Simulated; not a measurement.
# Y5Co5, a composed functional: a self-consistent calculation at fixed positions

Program: an electronic-structure code (development build), plane waves with its own PAW datasets. The system is an isolated atom, molecule or cluster in a periodic box.

## Input

Lengths are in Å, energies in eV and positions fractional. Keys for the starting density, mixing and convergence are left out.

```yaml
crystal:
  lattice:
    - [12.361844, 0.0, 0.0]
    - [0.0, 12.721664, 0.0]
    - [0.0, 0.0, 17.873847]
  atoms:
    - { symbol: "Y", position: [0.506558268, 0.492037186, 0.498079978] }
    - { symbol: "Y", position: [0.399353884, 0.562279843, 0.640872841] }
    - { symbol: "Y", position: [0.59352207, 0.41005536, 0.361008768] }
    - { symbol: "Y", position: [0.313034435, 0.64323941, 0.783500287] }
    - { symbol: "Y", position: [0.686965565, 0.343921554, 0.216499713] }
    - { symbol: Co, position: [0.406685011, 0.695819459, 0.507911667], spin: 3 }
    - { symbol: Co, position: [0.416071691, 0.304180541, 0.427636774], spin: 3 }
    - { symbol: Co, position: [0.368057263, 0.467879673, 0.368526262], spin: 3 }
    - { symbol: Co, position: [0.33775965, 0.382255929, 0.574411628], spin: 3 }
    - { symbol: Co, position: [0.496240358, 0.616858494, 0.366228112], spin: 3 }
kpoints:
  mp_grid: { grid: [1, 1, 1], shift: [0.0, 0.0, 0.0] }
magnetization:
  spin_polarized: true
scf:
  occupations: { method: fermi_dirac }
hamiltonian:
  pseudopotentials: { kind: paw }
  xc: { exchange: r2scan, correlation: pbe }
basis:
  ecutwfc: 500
```

## Result

- Free energy: -44924.8376 eV per cell, -4492.4838 eV per atom (its zero depends on the PAW datasets)
- Energy extrapolated to zero smearing: -44924.8012 eV per cell
- Valence electrons: 140
- k-points at the start of the run: 1
- Spin: collinear
- Total spin moment of the cell: about 13.9 μB

Electrons near each atom are the smooth valence density's integral over a sphere (radii in Å: Y 1.40, Co 1.39). The spheres may overlap, only waves up to 11 Å⁻¹ are summed, and the values aren't ionic charges. The spin moments are the program's own, from other spheres that don't overlap.

| Atom | Electrons | Spin moment, μB |
|---|---|---|
| Y 1 | 8.98 | -0.26 |
| Y 2 | 8.91 | 0.22 |
| Y 3 | 8.95 | 0.10 |
| Y 4 | 8.78 | 0.65 |
| Y 5 | 8.79 | 0.65 |
| Co 6 | 15.99 | 2.08 |
| Co 7 | 16.11 | 2.07 |
| Co 8 | 16.17 | 2.10 |
| Co 9 | 16.06 | 2.02 |
| Co 10 | 16.10 | 2.06 |

Long-wave Fourier components of the smooth valence density, as its integral over the cell times exp(-iG·r), in electrons:

| h k l | d, Å | Re | Im |
|---|---|---|---|
| 0 0 1 | 17.874 | -89.7 | -24.0 |
| 0 1 0 | 12.722 | -93.2 | -6.01 |
| 1 0 0 | 12.362 | -100 | -44.4 |
| 0 1 1 | 10.364 | 40.0 | 21.2 |
| 0 1 -1 | 10.364 | 79.4 | -11.9 |
| 1 0 1 | 10.167 | 92.9 | 59.9 |
| 1 0 -1 | 10.167 | 51.0 | 14.9 |
| 0 0 2 | 8.937 | 21.3 | 31.0 |
| 1 1 0 | 8.866 | 76.0 | 28.8 |
| 1 -1 0 | 8.866 | 58.3 | 29.6 |
| 1 1 1 | 7.942 | -42.9 | -37.7 |
| 1 1 -1 | 7.942 | -35.7 | -7.42 |
| 1 -1 1 | 7.942 | -76.3 | -38.5 |
| 1 -1 -1 | 7.942 | -33.8 | -7.07 |

A later search on this cell and these settings reached a state 1.4 meV per atom lower, so the state above isn't the ground state.
